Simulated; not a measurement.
# O10Sr2CsTa3, a composed functional: a self-consistent calculation at fixed positions

Program: an electronic-structure code (development build), plane waves with its own PAW datasets. The cell is strained, with displaced atoms. It was generated, and needn't be a real material. It carries a charge of -2 e.

## Input

Lengths are in Å, energies in eV and positions fractional. Keys for the starting density, mixing and convergence are left out.

```yaml
crystal:
  lattice:
    - [3.89383418, -0.01802235, 0.10404829]
    - [-0.01802235, 3.96068985, -0.0588564]
    - [0.41458934, -0.23451837, 15.29621058]
  atoms:
    - { symbol: O, position: [0.99437024, 0.50161879, 0.25846645] }
    - { symbol: O, position: [0.49896336, 0.00117571, 0.25726112] }
    - { symbol: O, position: [0.99748397, 0.50324527, 0.7433519] }
    - { symbol: O, position: [0.49966395, 0.99854266, 0.74335344] }
    - { symbol: Sr, position: [0.50228935, 0.50304705, 0.14420909] }
    - { symbol: Sr, position: [0.49505839, 0.49807109, 0.85463911] }
    - { symbol: O, position: [0.00270071, 0.99925841, 0.39600522] }
    - { symbol: O, position: [7.167e-05, 0.99551995, 0.60373955] }
    - { symbol: Cs, position: [0.49842875, 0.49888135, 0.50073484] }
    - { symbol: Ta, position: [0.99745333, 0.00469772, 0.28326189] }
    - { symbol: Ta, position: [0.99962792, 0.00212728, 0.71520196] }
    - { symbol: O, position: [0.00077192, 0.00162028, 0.12746967] }
    - { symbol: O, position: [0.99748742, 0.00630506, 0.87147225] }
    - { symbol: O, position: [0.00055396, 0.49767036, 0.99853259] }
    - { symbol: O, position: [0.50177702, 0.99993744, 0.99995854] }
    - { symbol: Ta, position: [0.99821791, 0.99653731, 0.00012502] }
kpoints:
  mp_grid: { grid: [5, 5, 2], shift: [0.0, 0.0, 0.5] }
magnetization:
  spin_polarized: false
scf:
  occupations: { method: gaussian, width: 0.2306 }
  lower_state_search: "off"
hamiltonian:
  pseudopotentials: { kind: paw }
  xc: { exchange: rpw86, correlation: pbe }
total_charge: -2
basis:
  ecutwfc: 420
```

## Result

- Free energy: -48632.4377 eV per cell, -3039.5274 eV per atom (its zero depends on the PAW datasets)
- Energy extrapolated to zero smearing: -48632.3765 eV per cell
- Valence electrons: 130
- k-points at the start of the run: 25
- Spin: not polarised

Electrons near each atom are the smooth valence density's integral over a sphere (radii in Å: O 0.95, Sr 1.40, Cs 1.40, Ta 1.40). The spheres may overlap, only waves up to 11 Å⁻¹ are summed, and the values aren't ionic charges.

| Atom | Electrons |
|---|---|
| O 1 | 5.83 |
| O 2 | 5.85 |
| O 3 | 5.83 |
| O 4 | 5.85 |
| Sr 5 | 8.12 |
| Sr 6 | 8.13 |
| O 7 | 5.85 |
| O 8 | 5.88 |
| Cs 9 | 6.74 |
| Ta 10 | 12.40 |
| Ta 11 | 12.44 |
| O 12 | 5.80 |
| O 13 | 5.79 |
| O 14 | 5.86 |
| O 15 | 5.89 |
| Ta 16 | 12.35 |

Long-wave Fourier components of the smooth valence density, as the integral over the cell of the density times exp(-iG·r), in electrons:

| h k l | d, Å | Re | Im |
|---|---|---|---|
| 0 0 1 | 15.275 | 20.1 | 0.13 |
| 0 0 2 | 7.637 | -15.2 | 0.00 |
| 0 0 3 | 5.091 | 12.4 | 0.13 |
| 0 1 0 | 3.959 | 29.2 | -0.16 |
| 1 0 0 | 3.889 | 29.1 | 0.33 |
| 0 1 -1 | 3.861 | 0.92 | 0.02 |
| 0 0 4 | 3.819 | 24.3 | -0.33 |
| 1 0 1 | 3.818 | 1.00 | 0.18 |
| 0 1 1 | 3.805 | 0.72 | -0.19 |
| 1 0 -1 | 3.722 | 0.38 | 0.18 |
| 0 1 -2 | 3.559 | -5.68 | 0.51 |
| 1 0 2 | 3.544 | -4.97 | -0.17 |
| 0 1 2 | 3.473 | -4.53 | 0.00 |
| 1 0 -2 | 3.393 | -4.99 | -0.33 |

This state isn't known to be the ground state.
